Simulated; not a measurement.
# Tb2Cr2O8, r2SCAN: a self-consistent calculation at fixed positions

Program: an electronic-structure code (development build), plane waves with its own PAW datasets. The cell is strained, with displaced atoms. It was generated, and needn't be a real material.

## Input

Lengths are in Å, energies in eV and positions fractional. Keys for the starting density, mixing and convergence are left out.

```yaml
crystal:
  lattice:
    - [-3.502714, 3.491899, 3.051862]
    - [3.51696, -3.478785, 3.053153]
    - [3.477651, 3.453721, -3.0369]
  atoms:
    - { symbol: Tb, position: [0.993928, 0.992763, 0.992163] }
    - { symbol: Tb, position: [0.745263, 0.251175, 0.501845] }
    - { symbol: Cr, position: [0.501793, 0.499533, 0.009131] }
    - { symbol: Cr, position: [0.249189, 0.748596, 0.508883] }
    - { symbol: O, position: [0.512331, 0.330327, 0.186654] }
    - { symbol: O, position: [0.074178, 0.398688, 0.318264] }
    - { symbol: O, position: [0.148696, 0.332129, 0.81836] }
    - { symbol: O, position: [0.080879, 0.761258, 0.679067] }
    - { symbol: O, position: [0.237094, 0.915816, 0.315916] }
    - { symbol: O, position: [0.668042, 0.49329, 0.824311] }
    - { symbol: O, position: [0.605628, 0.927812, 0.688974] }
    - { symbol: O, position: [0.673369, 0.85274, 0.185851] }
kpoints:
  mp_grid: { grid: [4, 4, 4], shift: [0.5, 0.5, 0.5] }
magnetization:
  spin_polarized: false
scf:
  occupations: { method: fermi_dirac }
  lower_state_search: standard
hamiltonian:
  pseudopotentials: { kind: paw }
  xc: r2scan
basis:
  ecutwfc: 500
```

## Result

- Free energy: -31227.7543 eV per cell, -2602.3129 eV per atom (its zero depends on the PAW datasets)
- Energy extrapolated to zero smearing: -31227.5685 eV per cell
- Valence electrons: 114
- k-points at the start of the run: 32
- Spin: not polarised

Electrons near each atom are the smooth valence density's integral over a sphere (radii in Å: Tb 1.40, Cr 1.40, O 0.95). The spheres may overlap, only waves up to 11 Å⁻¹ are summed, and the values aren't ionic charges.

| Atom | Electrons |
|---|---|
| Tb 1 | 16.95 |
| Tb 2 | 16.95 |
| Cr 3 | 17.14 |
| Cr 4 | 17.14 |
| O 5 | 5.87 |
| O 6 | 5.81 |
| O 7 | 5.81 |
| O 8 | 5.90 |
| O 9 | 5.80 |
| O 10 | 5.84 |
| O 11 | 5.83 |
| O 12 | 5.81 |

Long-wave Fourier components of the smooth valence density, as the integral over the cell of the density times exp(-iG·r), in electrons:

| h k l | d, Å | Re | Im |
|---|---|---|---|
| 1 -1 0 | 4.946 | -0.22 | -0.75 |
| 0 0 1 | 4.911 | 0.11 | 0.68 |
| 0 1 0 | 4.610 | 1.44 | -0.95 |
| 1 0 0 | 4.595 | 1.51 | 2.62 |
| 1 0 -1 | 4.589 | 1.22 | -2.08 |
| 0 1 -1 | 4.576 | 2.20 | 0.94 |
| 1 -1 -1 | 3.497 | 52.9 | 0.88 |
| 1 -1 1 | 3.473 | 51.9 | -0.24 |
| 1 1 -1 | 3.053 | 0.13 | -0.22 |
| 1 -2 0 | 2.790 | -4.78 | 4.36 |
| 2 -1 -1 | 2.785 | -5.11 | -5.45 |
| 0 1 1 | 2.781 | -4.94 | -2.99 |
| 2 -1 0 | 2.780 | -4.68 | 5.83 |
| 1 -2 1 | 2.776 | -5.74 | -4.87 |

This state isn't known to be the ground state. Spin polarisation was switched off, and a magnetic state may lie much lower.
